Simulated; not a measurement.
# N2CLi2, PBE: a self-consistent calculation at fixed positions

Program: an electronic-structure code (development build), plane waves with its own PAW datasets. The cell matches entry 4031435 of the Crystallography Open Database, at 1.019 times its volume per atom.

## Input

Lengths are in Å, energies in eV and positions fractional. Keys for the starting density, mixing and convergence are left out.

```yaml
crystal:
  lattice:
    - [0.0, 3.710058, 0.0]
    - [3.710058, 0.0, 0.0]
    - [1.855029, 1.855029, -4.361104]
  atoms:
    - { symbol: "N", position: [0.1419, 0.1419, 0.7162] }
    - { symbol: "N", position: [0.8581, 0.8581, 0.2838] }
    - { symbol: C, position: [0.0, 0.0, 0.0] }
    - { symbol: Li, position: [0.75, 0.25, 0.5] }
    - { symbol: Li, position: [0.25, 0.75, 0.5] }
kpoints:
  mp_grid: { grid: [5, 5, 4], shift: [0.0, 0.0, 0.5] }
magnetization:
  spin_polarized: false
scf:
  occupations: { method: fermi_dirac }
  lower_state_search: "off"
hamiltonian:
  pseudopotentials: { kind: paw }
  xc: pbe
basis:
  ecutwfc: 420
```

## Result

- Free energy: -1431.7303 eV per cell, -286.3461 eV per atom (its zero depends on the PAW datasets)
- Energy extrapolated to zero smearing: -1431.7303 eV per cell
- Valence electrons: 20
- k-points at the start of the run: 30
- Spin: not polarised

Electrons near each atom are the smooth valence density's integral over a sphere (radii in Å: N 1.02, C 1.06, Li 1.40). The spheres may overlap, only waves up to 11 Å⁻¹ are summed, and the values aren't ionic charges.

| Atom | Electrons |
|---|---|
| N 1 | 5.35 |
| N 2 | 5.35 |
| C 3 | 5.19 |
| Li 4 | 3.25 |
| Li 5 | 3.25 |

Long-wave Fourier components of the smooth valence density, as its integral over the cell times exp(-iG·r), in electrons:

| h k l | d, Å | Re | Im |
|---|---|---|---|
| 0 0 1 | 4.361 | -3.51 | 0.00 |
| 0 1 0 | 3.414 | 7.26 | 0.00 |
| 0 1 1 | 3.414 | 7.26 | 0.00 |
| 1 0 0 | 3.414 | 7.26 | 0.00 |
| 1 0 1 | 3.414 | 7.26 | 0.00 |
| 1 1 1 | 2.623 | 4.48 | 0.00 |
| 1 -1 0 | 2.623 | 4.48 | 0.00 |
| 0 1 2 | 2.288 | -3.24 | 0.00 |
| 0 1 -1 | 2.288 | -3.24 | 0.00 |
| 1 0 2 | 2.288 | -3.24 | 0.00 |
| 1 0 -1 | 2.288 | -3.24 | 0.00 |
| 1 1 0 | 2.248 | 3.57 | 0.00 |
| 1 1 2 | 2.248 | 3.57 | 0.00 |
| 1 -1 1 | 2.248 | 3.57 | 0.00 |

This state isn't known to be the ground state.
